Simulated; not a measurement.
# Hg4O4, a composed functional: a self-consistent calculation at fixed positions

Program: an electronic-structure code (development build), plane waves with its own PAW datasets. The cell matches entry 9012530 of the Crystallography Open Database, at 0.961 times its volume per atom.

## Input

Lengths are in Å, energies in eV and positions fractional. Keys for the starting density, mixing and convergence are left out.

```yaml
crystal:
  lattice:
    - [6.5267056, 0.0, 0.0]
    - [0.0, 5.44884034, 0.0]
    - [0.0, 0.0, 3.47599457]
  atoms:
    - { symbol: Hg, position: [0.1136, 0.25, 0.2456] }
    - { symbol: Hg, position: [0.3864, 0.75, 0.7456] }
    - { symbol: Hg, position: [0.6136, 0.25, 0.2544] }
    - { symbol: Hg, position: [0.8864, 0.75, 0.7544] }
    - { symbol: O, position: [0.3592, 0.25, 0.5955] }
    - { symbol: O, position: [0.1408, 0.75, 0.0955] }
    - { symbol: O, position: [0.8592, 0.25, 0.9045] }
    - { symbol: O, position: [0.6408, 0.75, 0.4045] }
kpoints:
  mp_grid: { grid: [3, 4, 5], shift: [0.0, 0.0, 0.0] }
magnetization:
  spin_polarized: false
scf:
  occupations: { method: methfessel_paxton, width: 0.0205 }
  lower_state_search: "off"
hamiltonian:
  pseudopotentials: { kind: paw }
  xc:
    exchange: { pbe: { weight: 1.0, kappa: 0.714, mu: 0.1541 } }
    correlation: pbe
basis:
  ecutwfc: 420
```

## Result

- Free energy: -57051.5110 eV per cell, -7131.4389 eV per atom (its zero depends on the PAW datasets)
- Energy extrapolated to zero smearing: -57051.5110 eV per cell
- Valence electrons: 104
- k-points at the start of the run: 18
- Spin: not polarised

Electrons near each atom are the smooth valence density's integral over a sphere (radii in Å: Hg 1.40, O 0.95). The spheres may overlap, only waves up to 11 Å⁻¹ are summed, and the values aren't ionic charges.

| Atom | Electrons |
|---|---|
| Hg 1 | 18.72 |
| Hg 2 | 18.72 |
| Hg 3 | 18.72 |
| Hg 4 | 18.72 |
| O 5 | 5.59 |
| O 6 | 5.59 |
| O 7 | 5.59 |
| O 8 | 5.59 |

Long-wave Fourier components of the smooth valence density, as its integral over the cell times exp(-iG·r), in electrons:

| h k l | d, Å | Re | Im |
|---|---|---|---|
| 2 0 0 | 3.263 | 3.91 | 0.00 |
| 1 0 1 | 3.068 | 10.4 | 0.00 |
| 1 0 -1 | 3.068 | 10.4 | 0.00 |
| 0 1 1 | 2.930 | -38.9 | 0.00 |
| 0 1 -1 | 2.930 | 38.9 | 0.00 |
| 2 1 0 | 2.800 | -29.9 | 0.00 |
| 2 -1 0 | 2.800 | 29.9 | 0.00 |
| 0 2 0 | 2.724 | -62.0 | 0.00 |
| 1 1 1 | 2.673 | 9.46 | 0.00 |
| 1 1 -1 | 2.673 | 9.46 | 0.00 |
| 1 -1 1 | 2.673 | -9.46 | 0.00 |
| 1 -1 -1 | 2.673 | -9.46 | 0.00 |
| 2 0 1 | 2.379 | -47.7 | 0.00 |
| 2 0 -1 | 2.379 | 47.7 | 0.00 |

This state isn't known to be the ground state.
